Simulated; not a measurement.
# Ga4ErV2, r2SCAN +U: a self-consistent calculation at fixed positions

Program: an electronic-structure code (development build), plane waves with its own PAW datasets. The cell is strained, with displaced atoms. It was generated, and needn't be a real material.

## Input

Lengths are in Å, energies in eV and positions fractional. Keys for the starting density, mixing and convergence are left out.

```yaml
crystal:
  lattice:
    - [-0.001105, 0.000825, 5.335572]
    - [3.351125, -3.354581, 2.666573]
    - [3.352805, 3.355155, -2.667962]
  atoms:
    - { symbol: Ga, position: [0.311357, 0.99696, 0.612472], spin: 0.0 }
    - { symbol: Ga, position: [0.288926, 0.395618, 0.994261], spin: 0.0 }
    - { symbol: Ga, position: [0.692079, 0.00377, 0.39074], spin: 0.0 }
    - { symbol: Ga, position: [0.6947, 0.604984, 0.004048], spin: 0.0 }
    - { symbol: Er, position: [0.989387, 0.004274, 0.004044], spin: 3.0 }
    - { symbol: V, position: [0.741572, 0.497443, 0.490211], spin: 2.0 }
    - { symbol: V, position: [0.2532, 0.494971, 0.496813], spin: 2.0 }
kpoints:
  mp_grid: { grid: [4, 4, 4], shift: [0.0, 0.0, 0.0] }
magnetization:
  spin_polarized: true
scf:
  occupations: { method: fermi_dirac }
hamiltonian:
  pseudopotentials: { kind: paw }
  xc: r2scan
  hubbard:
    projectors: atomic
    sites:
      - { species: Er, l: f, u_eff: 6.88 }
      - { species: V, l: d, u_eff: 1.99 }
basis:
  ecutwfc: 500
```

## Result

- Free energy: -33094.1431 eV per cell, -4727.7347 eV per atom (its zero depends on the PAW datasets)
- Energy extrapolated to zero smearing: -33094.0814 eV per cell
- Valence electrons: 100
- k-points at the start of the run: 36
- Spin: collinear
- Total spin moment of the cell: about 3.7 μB

Electrons near each atom are the smooth valence density's integral over a sphere (radii in Å: Ga 1.40, Er 1.40, V 1.40). The spheres may overlap, only waves up to 11 Å⁻¹ are summed, and the values aren't ionic charges. The spin moments are the program's own, from other spheres that don't overlap.

| Atom | Electrons | Spin moment, μB |
|---|---|---|
| Ga 1 | 12.25 | 0.01 |
| Ga 2 | 12.25 | 0.01 |
| Ga 3 | 12.24 | 0.01 |
| Ga 4 | 12.26 | 0.01 |
| Er 5 | 19.84 | 3.16 |
| V 6 | 12.10 | 2.44 |
| V 7 | 12.09 | -2.32 |

Long-wave Fourier components of the smooth valence density, as its integral over the cell times exp(-iG·r), in electrons:

| h k l | d, Å | Re | Im |
|---|---|---|---|
| 0 0 1 | 4.743 | 1.77 | -1.05 |
| 0 1 0 | 4.742 | 1.22 | -1.02 |
| 1 0 0 | 4.177 | 2.47 | 0.90 |
| 1 1 -1 | 4.176 | 2.97 | 0.84 |
| 1 0 -1 | 4.176 | 3.94 | 1.27 |
| 1 1 0 | 4.174 | 2.93 | 0.43 |
| 0 1 -1 | 3.355 | 3.19 | -0.33 |
| 0 1 1 | 3.352 | 3.33 | 0.51 |
| 2 1 -1 | 2.668 | 31.9 | 2.89 |
| 1 -1 0 | 2.616 | 20.7 | 1.97 |
| 1 0 1 | 2.615 | 24.1 | 0.00 |
| 1 1 -2 | 2.615 | 22.2 | 1.07 |
| 1 2 -1 | 2.615 | 20.9 | 1.11 |
| 1 -1 -1 | 2.615 | 21.5 | 2.25 |

This state isn't known to be the ground state. An open f shell has many self-consistent states, and a run often ends in a higher one.
